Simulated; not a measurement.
# MnF3Sr, PBE0: a self-consistent calculation at fixed positions

Program: an electronic-structure code (development build), plane waves with its own PAW datasets. The cell is a known structure type with other elements put in, then strained and with its atoms displaced. It was generated, and needn't be a real material.

## Input

Lengths are in Å, energies in eV and positions fractional. Keys for the starting density, mixing and convergence are left out.

```yaml
crystal:
  lattice:
    - [3.961338, 0.031615, 0.086508]
    - [0.031615, 4.236834, 0.010036]
    - [0.086508, 0.010036, 3.897334]
  atoms:
    - { symbol: Mn, position: [0.505921, 0.508234, 0.490695], spin: 4.5 }
    - { symbol: F, position: [0.006024, 0.501012, 0.499402] }
    - { symbol: F, position: [0.499104, 0.99654, 0.501027] }
    - { symbol: F, position: [0.495785, 0.511472, 0.003672] }
    - { symbol: Sr, position: [0.996991, 0.994582, 0.000463] }
kpoints:
  mp_grid: { grid: [3, 3, 3], shift: [0, 0, 0] }
magnetization:
  spin_polarized: true
scf:
  occupations: { method: fermi_dirac, width: 0.0921 }
hamiltonian:
  pseudopotentials: { kind: paw }
  xc: pbe0
basis:
  ecutwfc: 420
```

## Result

The hybrid ran on the mesh above. Its free energy and density were then corrected to a 5×4×5 mesh, by adding the change that a PBE run showed between the two meshes.

- Free energy: -9872.8734 eV per cell, -1974.5747 eV per atom (its zero depends on the PAW datasets)
- Valence electrons: 46
- k-points at the start of the run: 14
- Spin: collinear
- Total spin moment of the cell: about 4.8 μB

Electrons near each atom are the smooth valence density's integral over a sphere (radii in Å: Mn 1.40, F 0.96, Sr 1.40). The spheres may overlap, only waves up to 11 Å⁻¹ are summed, and the values aren't ionic charges. The spin moments are the program's own, from other spheres that don't overlap.

| Atom | Electrons | Spin moment, μB |
|---|---|---|
| Mn 1 | 14.89 | 3.87 |
| F 2 | 6.81 | 0.08 |
| F 3 | 6.77 | 0.07 |
| F 4 | 6.83 | 0.08 |
| Sr 5 | 8.04 | -0.01 |

Long-wave Fourier components of the smooth valence density, as its integral over the cell times exp(-iG·r), in electrons:

| h k l | d, Å | Re | Im |
|---|---|---|---|
| 0 1 0 | 4.236 | -11.9 | 1.47 |
| 1 0 0 | 3.958 | -11.9 | 0.13 |
| 0 0 1 | 3.894 | -11.9 | -0.83 |
| 1 1 0 | 2.914 | 9.23 | -0.83 |
| 0 1 1 | 2.873 | 9.18 | 0.62 |
| 1 -1 0 | 2.870 | 9.12 | 0.86 |
| 0 1 -1 | 2.861 | 9.07 | -0.89 |
| 1 0 1 | 2.839 | 9.02 | 0.44 |
| 1 0 -1 | 2.717 | 8.58 | -0.83 |
| 1 1 1 | 2.374 | 8.49 | 0.02 |
| 1 -1 1 | 2.343 | 8.39 | -0.59 |
| 1 1 -1 | 2.295 | 8.24 | 1.28 |
| 1 -1 -1 | 2.279 | 8.07 | 0.69 |
| 0 2 0 | 2.118 | 23.5 | -1.14 |

This state isn't known to be the ground state.
